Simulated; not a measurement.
# Ag8Ti8, PBE: a self-consistent calculation at fixed positions

Program: an electronic-structure code (development build), plane waves with its own PAW datasets. The cell is a slab in vacuum. It was generated, and needn't be a real material.

## Input

Lengths are in Å, energies in eV and positions fractional. Keys for the starting density, mixing and convergence are left out.

```yaml
crystal:
  lattice:
    - [4.126155, 0.0, 0.0]
    - [-0.137915, -2.984944, 0.0]
    - [0.0, 0.0, 33.821677]
  atoms:
    - { symbol: Ag, position: [0.000529, 0.988396, 0.020594] }
    - { symbol: Ag, position: [0.091114, 0.120105, 0.111395] }
    - { symbol: Ag, position: [0.119112, 0.112904, 0.197465] }
    - { symbol: Ag, position: [0.222471, 0.057722, 0.283397] }
    - { symbol: Ag, position: [0.265587, 0.087814, 0.369817] }
    - { symbol: Ag, position: [0.28363, 0.095541, 0.468798] }
    - { symbol: Ag, position: [0.410562, 0.068465, 0.550864] }
    - { symbol: Ag, position: [0.42694, 0.126544, 0.647513] }
    - { symbol: Ti, position: [0.571825, 0.426583, 0.063216] }
    - { symbol: Ti, position: [0.647117, 0.507542, 0.159711] }
    - { symbol: Ti, position: [0.734719, 0.50746, 0.251166] }
    - { symbol: Ti, position: [0.735677, 0.553398, 0.336046] }
    - { symbol: Ti, position: [0.868005, 0.58778, 0.420578] }
    - { symbol: Ti, position: [0.844417, 0.469487, 0.507412] }
    - { symbol: Ti, position: [0.893311, 0.582594, 0.593576] }
    - { symbol: Ti, position: [0.967549, 0.624449, 0.682376] }
kpoints:
  mp_grid: { grid: [5, 6, 1], shift: [0.0, 0.0, 0.0] }
magnetization:
  spin_polarized: false
scf:
  occupations: { method: fermi_dirac }
  lower_state_search: "off"
hamiltonian:
  pseudopotentials: { kind: paw }
  xc: pbe
basis:
  ecutwfc: 420
```

## Result

- Free energy: -80715.7427 eV per cell, -5044.7339 eV per atom (its zero depends on the PAW datasets)
- Energy extrapolated to zero smearing: -80715.3279 eV per cell
- Valence electrons: 248
- k-points at the start of the run: 16
- Spin: not polarised

Electrons near each atom are the smooth valence density's integral over a sphere (radii in Å: Ag 1.40, Ti 1.40). The spheres may overlap, only waves up to 11 Å⁻¹ are summed, and the values aren't ionic charges.

| Atom | Electrons |
|---|---|
| Ag 1 | 18.02 |
| Ag 2 | 18.14 |
| Ag 3 | 18.21 |
| Ag 4 | 18.22 |
| Ag 5 | 18.24 |
| Ag 6 | 18.24 |
| Ag 7 | 18.22 |
| Ag 8 | 18.16 |
| Ti 9 | 10.64 |
| Ti 10 | 10.70 |
| Ti 11 | 10.79 |
| Ti 12 | 10.77 |
| Ti 13 | 10.69 |
| Ti 14 | 10.85 |
| Ti 15 | 10.65 |
| Ti 16 | 10.64 |

Long-wave Fourier components of the smooth valence density, as its integral over the cell times exp(-iG·r), in electrons:

| h k l | d, Å | Re | Im |
|---|---|---|---|
| 0 0 1 | 33.822 | -51.5 | -72.0 |
| 0 0 2 | 16.911 | 16.1 | -49.8 |
| 0 0 3 | 11.274 | 14.3 | -1.35 |
| 0 0 4 | 8.455 | -5.37 | -9.03 |
| 0 0 5 | 6.764 | -4.37 | -20.0 |
| 0 0 6 | 5.637 | 23.0 | -10.2 |
| 0 0 7 | 4.832 | -6.00 | 2.67 |
| 0 0 8 | 4.228 | 1.73 | -18.6 |
| 1 0 0 | 4.122 | 22.2 | -27.6 |
| 1 0 1 | 4.091 | 9.15 | -3.98 |
| 1 0 -1 | 4.091 | 35.6 | 32.1 |
| 1 0 2 | 4.005 | 3.46 | -1.08 |
| 1 0 -2 | 4.005 | -4.39 | 4.26 |
| 1 0 3 | 3.871 | 0.19 | -12.9 |

This state isn't known to be the ground state.
